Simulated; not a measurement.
# NaCrSe2, r2SCAN0: a self-consistent calculation at fixed positions

Program: an electronic-structure code (development build), plane waves with its own PAW datasets. The cell is strained, with displaced atoms. It was generated, and needn't be a real material.

## Input

Lengths are in Å, energies in eV and positions fractional. Keys for the starting density, mixing and convergence are left out.

```yaml
crystal:
  lattice:
    - [1.898421, 3.218538, -0.027749]
    - [-1.866637, 3.200188, 0.000141]
    - [-0.061002, -2.168384, 6.763971]
  atoms:
    - { symbol: Na, position: [0.560369, 0.565077, 0.487674] }
    - { symbol: Cr, position: [0.045434, 0.969094, 0.985643] }
    - { symbol: Se, position: [0.230596, 0.307331, 0.81871] }
    - { symbol: Se, position: [0.642937, 0.851903, 0.19957] }
kpoints:
  mp_grid: { grid: [3, 3, 2], shift: [0, 0, 0] }
magnetization:
  spin_polarized: false
scf:
  occupations: { method: cold, width: 0.042 }
hamiltonian:
  pseudopotentials: { kind: paw }
  xc: r2scan0
basis:
  ecutwfc: 500
```

## Result

The hybrid ran on the mesh above. Its free energy and density were then corrected to a 6×6×3 mesh, by adding the change that an r2SCAN run showed between the two meshes.

- Free energy: -15824.6308 eV per cell, -3956.1577 eV per atom (its zero depends on the PAW datasets)
- Valence electrons: 55
- k-points at the start of the run: 10
- Spin: not polarised

Electrons near each atom are the smooth valence density's integral over a sphere (radii in Å: Na 1.40, Cr 1.40, Se 1.40). The spheres may overlap, only waves up to 11 Å⁻¹ are summed, and the values aren't ionic charges.

| Atom | Electrons |
|---|---|
| Na 1 | 8.29 |
| Cr 2 | 13.55 |
| Se 3 | 15.33 |
| Se 4 | 15.27 |

Long-wave Fourier components of the smooth valence density, as the integral over the cell of the density times exp(-iG·r), in electrons:

| h k l | d, Å | Re | Im |
|---|---|---|---|
| 0 0 1 | 6.754 | 15.2 | -0.14 |
| 0 0 2 | 3.377 | -0.46 | 4.85 |
| 1 0 0 | 3.211 | -2.77 | -2.62 |
| 0 1 0 | 3.197 | 6.07 | 3.08 |
| 1 1 -1 | 3.174 | -0.23 | 3.66 |
| 1 0 -1 | 3.120 | -5.12 | -16.4 |
| 0 1 -1 | 3.073 | -2.07 | 6.17 |
| 1 1 0 | 3.052 | -7.70 | -3.40 |
| 0 1 1 | 2.736 | 31.3 | -10.1 |
| 1 1 -2 | 2.721 | 28.8 | -7.35 |
| 1 0 1 | 2.721 | 29.9 | 1.77 |
| 1 0 -2 | 2.562 | -5.67 | -5.00 |
| 0 1 -2 | 2.517 | -10.7 | 9.07 |
| 1 1 1 | 2.506 | -5.66 | 5.47 |

This state isn't known to be the ground state. Spin polarisation was switched off, and a magnetic state may lie much lower.
